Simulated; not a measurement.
# Si8Pr4Zn4, PBE: a self-consistent calculation at fixed positions

Program: an electronic-structure code (development build), plane waves with its own PAW datasets. The cell is a known structure type with other elements put in, then strained and with its atoms displaced. It was generated, and needn't be a real material.

## Input

Lengths are in Å, energies in eV and positions fractional. Keys for the starting density, mixing and convergence are left out.

```yaml
crystal:
  lattice:
    - [7.795549, -0.025075, 0.009575]
    - [-0.012726, 3.920108, 0.008933]
    - [0.013144, 0.024163, 10.679078]
  atoms:
    - { symbol: Si, position: [0.212594, 0.236805, 0.06768] }
    - { symbol: Si, position: [0.274511, 0.769749, 0.564588] }
    - { symbol: Si, position: [0.71984, 0.238739, 0.427489] }
    - { symbol: Si, position: [0.759146, 0.760925, 0.920218] }
    - { symbol: Si, position: [0.14457, 0.261996, 0.677698] }
    - { symbol: Si, position: [0.347808, 0.773241, 0.184276] }
    - { symbol: Si, position: [0.654691, 0.249977, 0.817548] }
    - { symbol: Si, position: [0.85127, 0.719247, 0.316914] }
    - { symbol: Pr, position: [0.138341, 0.26601, 0.37198] }
    - { symbol: Pr, position: [0.362022, 0.781537, 0.889121] }
    - { symbol: Pr, position: [0.634609, 0.262502, 0.141422] }
    - { symbol: Pr, position: [0.856871, 0.75272, 0.631596] }
    - { symbol: Zn, position: [0.479494, 0.259629, 0.604575] }
    - { symbol: Zn, position: [0.016238, 0.737845, 0.110228] }
    - { symbol: Zn, position: [0.012903, 0.237646, 0.885513] }
    - { symbol: Zn, position: [0.506229, 0.741905, 0.386557] }
kpoints:
  mp_grid: { grid: [3, 5, 2], shift: [0.0, 0.5, 0.0] }
magnetization:
  spin_polarized: false
scf:
  occupations: { method: fermi_dirac }
  lower_state_search: "off"
hamiltonian:
  pseudopotentials: { kind: paw }
  xc: pbe
basis:
  ecutwfc: 420
```

## Result

- Free energy: -46104.7549 eV per cell, -2881.5472 eV per atom (its zero depends on the PAW datasets)
- Energy extrapolated to zero smearing: -46103.8922 eV per cell
- Valence electrons: 132
- k-points at the start of the run: 16
- Spin: not polarised

Electrons near each atom are the smooth valence density's integral over a sphere (radii in Å: Si 1.40, Pr 1.40, Zn 1.40). The spheres may overlap, only waves up to 11 Å⁻¹ are summed, and the values aren't ionic charges.

| Atom | Electrons |
|---|---|
| Si 1 | 3.48 |
| Si 2 | 3.40 |
| Si 3 | 3.40 |
| Si 4 | 3.37 |
| Si 5 | 3.35 |
| Si 6 | 3.38 |
| Si 7 | 3.39 |
| Si 8 | 3.36 |
| Pr 9 | 10.44 |
| Pr 10 | 10.45 |
| Pr 11 | 10.42 |
| Pr 12 | 10.43 |
| Zn 13 | 11.26 |
| Zn 14 | 11.30 |
| Zn 15 | 11.27 |
| Zn 16 | 11.31 |

Long-wave Fourier components of the smooth valence density, as its integral over the cell times exp(-iG·r), in electrons:

| h k l | d, Å | Re | Im |
|---|---|---|---|
| 0 0 1 | 10.679 | -0.21 | -1.70 |
| 1 0 0 | 7.795 | -0.42 | -2.87 |
| 1 0 1 | 6.304 | 13.4 | -0.14 |
| 1 0 -1 | 6.289 | 13.4 | -3.47 |
| 0 0 2 | 5.340 | 5.71 | 0.78 |
| 1 0 2 | 4.410 | 10.1 | -4.23 |
| 1 0 -2 | 4.400 | -12.9 | -3.53 |
| 0 1 0 | 3.920 | -0.33 | -0.14 |
| 2 0 0 | 3.898 | 23.0 | -2.72 |
| 0 1 1 | 3.685 | 8.90 | 4.34 |
| 0 1 -1 | 3.675 | -4.51 | -1.39 |
| 2 0 1 | 3.664 | -17.2 | -4.04 |
| 2 0 -1 | 3.659 | 17.6 | -2.37 |
| 0 0 3 | 3.560 | -0.23 | 3.09 |

This state isn't known to be the ground state.
